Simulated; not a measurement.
# F3Pr, r2SCAN with spin-orbit coupling: a self-consistent calculation at fixed positions

Program: an electronic-structure code (development build), plane waves with its own PAW datasets. The cell is a crystal's, with a point defect. It was generated, and needn't be a real material.

## Input

Lengths are in Å, energies in eV and positions fractional. Keys for the starting density, mixing and convergence are left out.

```yaml
crystal:
  lattice:
    - [0.025801, 3.866689, 0.040391]
    - [3.760173, 0.025801, -0.101188]
    - [1.981262, 1.911009, -3.14813]
  atoms:
    - { symbol: F, position: [0.208771, 0.778947, 0.512701] }
    - { symbol: F, position: [0.741583, 0.230279, 0.554318] }
    - { symbol: Pr, position: [0.033451, 0.008017, 0.977423], spin: 2, spin_axis: [0.00667, 0.99992, 0.01045] }
    - { symbol: F, position: [0.519444, 0.503834, 0.042175] }
kpoints:
  mp_grid: { grid: [5, 6, 6], shift: [0.0, 0.5, 0.0] }
magnetization:
  noncollinear: true
  spin_orbit: true
scf:
  occupations: { method: fermi_dirac, width: 0.073 }
hamiltonian:
  pseudopotentials: { kind: paw_fr }
  xc: r2scan
basis:
  ecutwfc: 500
```

## Result

- Free energy: -9370.4950 eV per cell, -2342.6237 eV per atom (its zero depends on the PAW datasets)
- Energy extrapolated to zero smearing: -9370.4947 eV per cell
- Valence electrons: 34
- k-points at the start of the run: 180
- Spin: spinor wavefunctions
- Total spin moment of the cell: about (0.0, 2.0, 0.0) μB

Electrons near each atom are the smooth valence density's integral over a sphere (radii in Å: F 0.96, Pr 1.40). The spheres may overlap, only waves up to 11 Å⁻¹ are summed, and the values aren't ionic charges. The spin moments are the program's own, under a smooth weight round each atom that overlaps its neighbours', so an atom can show some of a neighbour's spin and they needn't add up to the total.

| Atom | Electrons | Spin moment (x, y, z), μB |
|---|---|---|
| F 1 | 6.81 | 0.00, 0.04, 0.00 |
| F 2 | 6.80 | 0.00, 0.04, 0.00 |
| Pr 3 | 10.28 | 0.01, 1.85, 0.02 |
| F 4 | 6.76 | 0.00, 0.01, 0.00 |

Long-wave Fourier components of the smooth valence density, as its integral over the cell times exp(-iG·r), in electrons:

| h k l | d, Å | Re | Im |
|---|---|---|---|
| 1 0 0 | 3.318 | 1.60 | -0.43 |
| 0 1 1 | 3.298 | 0.47 | 2.31 |
| 1 0 1 | 3.252 | -1.83 | 1.91 |
| 0 1 0 | 3.140 | 1.97 | -0.21 |
| 0 0 1 | 3.114 | 0.37 | 1.70 |
| 1 1 1 | 2.713 | -0.75 | -1.81 |
| 1 -1 0 | 2.674 | 0.02 | -3.11 |
| 1 -1 -1 | 2.086 | 14.6 | 3.11 |
| 1 1 2 | 2.071 | 13.8 | -4.95 |
| 1 1 0 | 2.021 | 14.6 | -0.21 |
| 1 -1 1 | 1.976 | 13.5 | -1.65 |
| 2 0 1 | 1.933 | 12.8 | -1.75 |
| 0 2 1 | 1.878 | 12.6 | -3.03 |
| 0 1 2 | 1.861 | -1.93 | 2.74 |

This state isn't known to be the ground state. An open f shell has many self-consistent states, and a run often ends in a higher one.
